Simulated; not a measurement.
# Mn2Sb2, a composed functional: a self-consistent calculation at fixed positions

Program: an electronic-structure code (development build), plane waves with its own PAW datasets. The cell is a crystal's, with a point defect. It was generated, and needn't be a real material.

## Input

Lengths are in Å, energies in eV and positions fractional. Keys for the starting density, mixing and convergence are left out.

```yaml
crystal:
  lattice:
    - [4.664168, -0.101488, -0.025775]
    - [-2.419975, 4.041942, 0.008269]
    - [-0.042402, -0.008774, 7.647539]
  atoms:
    - { symbol: Mn, position: [0.302623, 0.641252, 0.616336], spin: 4.5 }
    - { symbol: Mn, position: [0.584772, 0.285307, 0.379534], spin: 4.5 }
    - { symbol: Sb, position: [0.296518, 0.711085, 0.261458], spin: 0.0 }
    - { symbol: Sb, position: [0.780202, 0.39022, 0.76768], spin: 0.0 }
kpoints:
  mp_grid: { grid: [3, 3, 1], shift: [0, 0, 0] }
magnetization:
  spin_polarized: true
scf:
  occupations: { method: fermi_dirac, width: 0.108 }
hamiltonian:
  pseudopotentials: { kind: paw }
  xc: { preset: r2scan0, exx: 0.272 }
basis:
  ecutwfc: 500
```

## Result

The hybrid ran on the mesh above. Its free energy and density were then corrected to a 5×5×3 mesh, by adding the change that an r2SCAN run showed between the two meshes.

- Free energy: -20802.1372 eV per cell, -5200.5343 eV per atom (its zero depends on the PAW datasets)
- Valence electrons: 60
- k-points at the start of the run: 5
- Spin: collinear
- Total spin moment of the cell: about 8.0 μB

Electrons near each atom are the smooth valence density's integral over a sphere (radii in Å: Mn 1.40, Sb 1.40). The spheres may overlap, only waves up to 11 Å⁻¹ are summed, and the values aren't ionic charges. The spin moments are the program's own, from other spheres that don't overlap.

| Atom | Electrons | Spin moment, μB |
|---|---|---|
| Mn 1 | 13.98 | 4.20 |
| Mn 2 | 13.86 | 4.35 |
| Sb 3 | 13.18 | -0.22 |
| Sb 4 | 13.11 | -0.26 |

Long-wave Fourier components of the smooth valence density, as its integral over the cell times exp(-iG·r), in electrons:

| h k l | d, Å | Re | Im |
|---|---|---|---|
| 0 0 1 | 7.647 | -19.9 | -0.33 |
| 1 -1 0 | 4.103 | -27.9 | -2.59 |
| 0 1 0 | 3.988 | -21.0 | 1.30 |
| 1 0 0 | 3.950 | -14.9 | -4.95 |
| 0 0 2 | 3.824 | -18.8 | 3.92 |
| 1 -1 -1 | 3.628 | 8.96 | 0.25 |
| 1 -1 1 | 3.603 | 4.74 | -1.09 |
| 0 1 -1 | 3.540 | 3.59 | 8.36 |
| 0 1 1 | 3.532 | 9.21 | -8.35 |
| 1 0 -1 | 3.525 | 18.5 | -3.50 |
| 1 0 1 | 3.494 | 1.73 | 14.4 |
| 1 -1 -2 | 2.809 | -5.52 | 1.63 |
| 1 -1 2 | 2.786 | 30.7 | 1.09 |
| 0 1 -2 | 2.764 | -9.58 | -4.85 |

This state isn't known to be the ground state.
